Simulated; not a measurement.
# F8Na2I2, r2SCAN: a self-consistent calculation at fixed positions

Program: an electronic-structure code (development build), plane waves with its own PAW datasets. The cell is a slab in vacuum. It was generated, and needn't be a real material.

## Input

Lengths are in Å, energies in eV and positions fractional. Keys for the starting density, mixing and convergence are left out.

```yaml
crystal:
  lattice:
    - [10.893176, 0.0, 0.0]
    - [-1.597639, 5.742875, 0.0]
    - [0.0, 0.0, 19.71876613]
  atoms:
    - { symbol: F, position: [0.452128, 0.90523, 0.51695565] }
    - { symbol: F, position: [0.68911, 0.162383, 0.43106145] }
    - { symbol: F, position: [0.288715, 0.45227, 0.56672388] }
    - { symbol: F, position: [0.518059, 0.436541, 0.48664844] }
    - { symbol: F, position: [0.158448, 0.758303, 0.45026599] }
    - { symbol: F, position: [0.916823, 0.771329, 0.53852322] }
    - { symbol: F, position: [0.837292, 0.22493, 0.56253838] }
    - { symbol: F, position: [0.079347, 0.197847, 0.48131736] }
    - { symbol: Na, position: [0.070146, 0.54002, 0.56893855] }
    - { symbol: Na, position: [0.304834, 0.151627, 0.48048061] }
    - { symbol: I, position: [0.922321, 0.953124, 0.43943821] }
    - { symbol: I, position: [0.688163, 0.331862, 0.52540543] }
kpoints:
  mp_grid: { grid: [2, 3, 1], shift: [0.0, 0.5, 0.0] }
magnetization:
  spin_polarized: false
scf:
  occupations: { method: fermi_dirac }
  lower_state_search: "off"
hamiltonian:
  pseudopotentials: { kind: paw }
  xc: r2scan
efield:
  axis: 3
  dipole_correction: true
  amplitude: -0.207
basis:
  ecutwfc: 500
```

## Result

- Free energy: -24501.5723 eV per cell, -2041.7977 eV per atom (its zero depends on the PAW datasets)
- Energy extrapolated to zero smearing: -24501.3765 eV per cell
- Valence electrons: 108
- k-points at the start of the run: 4
- Spin: not polarised

Electrons near each atom are the smooth valence density's integral over a sphere (radii in Å: F 0.96, Na 1.40, I 1.40). The spheres may overlap, only waves up to 11 Å⁻¹ are summed, and the values aren't ionic charges.

| Atom | Electrons |
|---|---|
| F 1 | 6.50 |
| F 2 | 6.57 |
| F 3 | 6.55 |
| F 4 | 6.58 |
| F 5 | 6.56 |
| F 6 | 6.61 |
| F 7 | 6.67 |
| F 8 | 6.60 |
| Na 9 | 8.09 |
| Na 10 | 8.13 |
| I 11 | 14.75 |
| I 12 | 14.75 |

Long-wave Fourier components of the smooth valence density, as its integral over the cell times exp(-iG·r), in electrons:

| h k l | d, Å | Re | Im |
|---|---|---|---|
| 0 0 1 | 19.719 | -102 | 0.57 |
| 1 0 0 | 10.495 | 14.3 | 8.78 |
| 0 0 2 | 9.859 | 86.5 | -1.16 |
| 1 0 1 | 9.264 | -11.0 | -9.47 |
| 1 0 -1 | 9.264 | -13.8 | -6.63 |
| 1 0 2 | 7.186 | 5.25 | 8.63 |
| 1 0 -2 | 7.186 | 8.85 | 3.42 |
| 0 0 3 | 6.573 | -63.8 | 1.67 |
| 0 1 0 | 5.743 | 4.38 | -18.3 |
| 1 -1 0 | 5.725 | -3.42 | -8.02 |
| 1 0 3 | 5.571 | 0.90 | -6.63 |
| 1 0 -3 | 5.571 | -0.08 | 0.23 |
| 0 1 1 | 5.514 | -2.20 | 5.36 |
| 0 1 -1 | 5.514 | -6.18 | 30.0 |

This state isn't known to be the ground state.
